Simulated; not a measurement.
# Sr2H2I2, a composed functional: a self-consistent calculation at fixed positions

Program: an electronic-structure code (development build), plane waves with its own PAW datasets. The cell is disordered. It was generated, and needn't be a real material.

## Input

Lengths are in Å, energies in eV and positions fractional. Keys for the starting density, mixing and convergence are left out.

```yaml
crystal:
  lattice:
    - [5.56857, -1.587626, 0.146004]
    - [-0.759033, 6.413726, -1.193928]
    - [0.923946, -0.153556, 5.260491]
  atoms:
    - { symbol: Sr, position: [0.868943, 0.315427, 0.055595] }
    - { symbol: Sr, position: [0.147463, 0.022973, 0.412874] }
    - { symbol: H, position: [0.312656, 0.928377, 0.890097] }
    - { symbol: H, position: [0.716588, 0.642537, 0.39219] }
    - { symbol: I, position: [0.293024, 0.601883, 0.572928] }
    - { symbol: I, position: [0.645573, 0.730247, 0.002922] }
kpoints:
  mp_grid: { grid: [4, 3, 4], shift: [0.0, 0.5, 0.0] }
magnetization:
  spin_polarized: false
scf:
  occupations: { method: fermi_dirac, width: 0.0697 }
  lower_state_search: "off"
hamiltonian:
  pseudopotentials: { kind: paw }
  xc: { exchange: r2scan, correlation: pbe }
basis:
  ecutwfc: 500
```

## Result

- Free energy: -22197.7814 eV per cell, -3699.6302 eV per atom (its zero depends on the PAW datasets)
- Energy extrapolated to zero smearing: -22197.7739 eV per cell
- Valence electrons: 56
- k-points at the start of the run: 26
- Spin: not polarised

Electrons near each atom are the smooth valence density's integral over a sphere (radii in Å: Sr 1.40, H 0.66, I 1.40). The spheres may overlap, only waves up to 11 Å⁻¹ are summed, and the values aren't ionic charges.

| Atom | Electrons |
|---|---|
| Sr 1 | 7.93 |
| Sr 2 | 7.92 |
| H 3 | 0.56 |
| H 4 | 0.60 |
| I 5 | 15.11 |
| I 6 | 15.12 |

Long-wave Fourier components of the smooth valence density, as its integral over the cell times exp(-iG·r), in electrons:

| h k l | d, Å | Re | Im |
|---|---|---|---|
| 0 1 0 | 5.981 | -8.92 | 16.6 |
| 1 0 0 | 5.308 | -3.61 | -2.81 |
| 0 0 1 | 5.163 | 2.10 | -0.21 |
| 1 -1 0 | 4.931 | 5.48 | 15.9 |
| 0 1 -1 | 4.277 | 6.74 | 6.97 |
| 1 -1 1 | 4.125 | -1.84 | -2.18 |
| 1 0 1 | 3.955 | 1.44 | 22.6 |
| 0 1 1 | 3.622 | -3.24 | -4.39 |
| 1 0 -1 | 3.490 | -9.03 | 29.3 |
| 1 1 0 | 3.415 | 4.62 | -11.8 |
| 1 -1 -1 | 3.186 | 9.62 | 3.80 |
| 1 -2 0 | 3.121 | 15.8 | -23.4 |
| 1 -2 1 | 3.022 | -7.15 | -4.85 |
| 0 2 0 | 2.991 | -4.96 | -10.1 |

This state isn't known to be the ground state.
